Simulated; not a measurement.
# AsSbNi2Tm, PBE: a self-consistent calculation at fixed positions

Program: an electronic-structure code (development build), plane waves with its own PAW datasets. The cell is a crystal's, with a point defect. It was generated, and needn't be a real material.

## Input

Lengths are in Å, energies in eV and positions fractional. Keys for the starting density, mixing and convergence are left out.

```yaml
crystal:
  lattice:
    - [-0.031032, 4.085723, -0.033895]
    - [4.134191, -0.031032, 0.009411]
    - [2.040201, 2.068329, -4.964304]
  atoms:
    - { symbol: As, position: [0.357682, 0.359377, 0.255605] }
    - { symbol: Sb, position: [0.600936, 0.624691, 0.743664] }
    - { symbol: Ni, position: [0.759562, 0.266218, 0.485692] }
    - { symbol: Ni, position: [0.276631, 0.760519, 0.525955] }
    - { symbol: Tm, position: [0.030258, 0.025749, 0.971151] }
kpoints:
  mp_grid: { grid: [5, 5, 4], shift: [0.0, 0.0, 0.0] }
magnetization:
  spin_polarized: false
scf:
  occupations: { method: fermi_dirac, width: 0.0127 }
  lower_state_search: "off"
hamiltonian:
  pseudopotentials: { kind: paw }
  xc: pbe
basis:
  ecutwfc: 420
```

## Result

- Free energy: -35932.7665 eV per cell, -7186.5533 eV per atom (its zero depends on the PAW datasets)
- Energy extrapolated to zero smearing: -35932.7609 eV per cell
- Valence electrons: 89
- k-points at the start of the run: 51
- Spin: not polarised

Electrons near each atom are the smooth valence density's integral over a sphere (radii in Å: As 1.40, Sb 1.40, Ni 1.38, Tm 1.40). The spheres may overlap, only waves up to 11 Å⁻¹ are summed, and the values aren't ionic charges.

| Atom | Electrons |
|---|---|
| As 1 | 14.43 |
| Sb 2 | 13.82 |
| Ni 3 | 18.04 |
| Ni 4 | 18.21 |
| Tm 5 | 20.96 |

Long-wave Fourier components of the smooth valence density, as its integral over the cell times exp(-iG·r), in electrons:

| h k l | d, Å | Re | Im |
|---|---|---|---|
| 0 0 1 | 4.952 | -13.7 | 4.05 |
| 0 1 0 | 3.821 | 2.24 | -4.28 |
| 0 1 1 | 3.809 | -1.22 | 0.58 |
| 1 0 1 | 3.799 | 8.56 | -2.19 |
| 1 0 0 | 3.755 | 0.19 | -5.90 |
| 1 -1 0 | 2.928 | 7.10 | 1.78 |
| 1 1 1 | 2.884 | 7.51 | 6.90 |
| 1 0 2 | 2.588 | 19.4 | 6.48 |
| 0 1 -1 | 2.585 | 30.1 | -5.24 |
| 0 1 2 | 2.574 | 31.9 | 3.48 |
| 1 0 -1 | 2.547 | 23.3 | -4.39 |
| 1 -1 1 | 2.537 | 36.7 | -0.93 |
| 1 -1 -1 | 2.504 | 38.8 | -1.44 |
| 1 1 2 | 2.502 | 36.3 | -7.67 |

This state isn't known to be the ground state.
